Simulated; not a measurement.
# Sm2FeCo, PBE: a self-consistent calculation at fixed positions

Program: an electronic-structure code (development build), plane waves with its own PAW datasets. The cell is a known structure type with other elements put in, then strained and with its atoms displaced. It was generated, and needn't be a real material.

## Input

Lengths are in Å, energies in eV and positions fractional. Keys for the starting density, mixing and convergence are left out.

```yaml
crystal:
  lattice:
    - [-0.026934, 3.163831, 3.223753]
    - [3.286057, -0.000119, 3.196938]
    - [3.310044, 3.161002, -0.024106]
  atoms:
    - { symbol: Sm, position: [0.251534, 0.24419, 0.253801] }
    - { symbol: Sm, position: [0.740731, 0.759189, 0.755805] }
    - { symbol: Fe, position: [0.497301, 0.506888, 0.501985] }
    - { symbol: Co, position: [0.01431, 0.002777, 0.994523] }
kpoints:
  mp_grid: { grid: [5, 5, 5], shift: [0.5, 0.5, 0.0] }
magnetization:
  spin_polarized: false
scf:
  occupations: { method: fermi_dirac, width: 0.0942 }
  lower_state_search: "off"
hamiltonian:
  pseudopotentials: { kind: paw }
  xc: pbe
basis:
  ecutwfc: 420
```

## Result

- Free energy: -26086.6595 eV per cell, -6521.6649 eV per atom (its zero depends on the PAW datasets)
- Energy extrapolated to zero smearing: -26086.1563 eV per cell
- Valence electrons: 65
- k-points at the start of the run: 63
- Spin: not polarised

Electrons near each atom are the smooth valence density's integral over a sphere (radii in Å: Sm 1.40, Fe 1.40, Co 1.39). The spheres may overlap, only waves up to 11 Å⁻¹ are summed, and the values aren't ionic charges.

| Atom | Electrons |
|---|---|
| Sm 1 | 14.07 |
| Sm 2 | 14.07 |
| Fe 3 | 15.80 |
| Co 4 | 16.72 |

Long-wave Fourier components of the smooth valence density, as its integral over the cell times exp(-iG·r), in electrons:

| h k l | d, Å | Re | Im |
|---|---|---|---|
| 1 0 0 | 3.751 | 0.34 | -1.49 |
| 0 0 1 | 3.747 | 1.24 | 0.64 |
| 0 1 0 | 3.711 | 2.11 | 0.30 |
| 1 1 1 | 3.711 | 0.68 | -0.51 |
| 0 1 1 | 3.311 | 6.40 | 0.33 |
| 1 1 0 | 3.222 | 6.42 | -1.99 |
| 1 0 1 | 3.163 | 6.56 | -0.56 |
| 1 0 -1 | 2.327 | 33.0 | -0.36 |
| 1 2 1 | 2.291 | 32.5 | -2.08 |
| 1 -1 0 | 2.288 | 32.5 | 0.23 |
| 1 1 2 | 2.286 | 32.5 | -1.47 |
| 2 1 1 | 2.258 | 32.0 | -1.82 |
| 0 1 -1 | 2.256 | 32.1 | -0.60 |
| 1 -1 -1 | 1.992 | 2.01 | -1.57 |

This state isn't known to be the ground state.
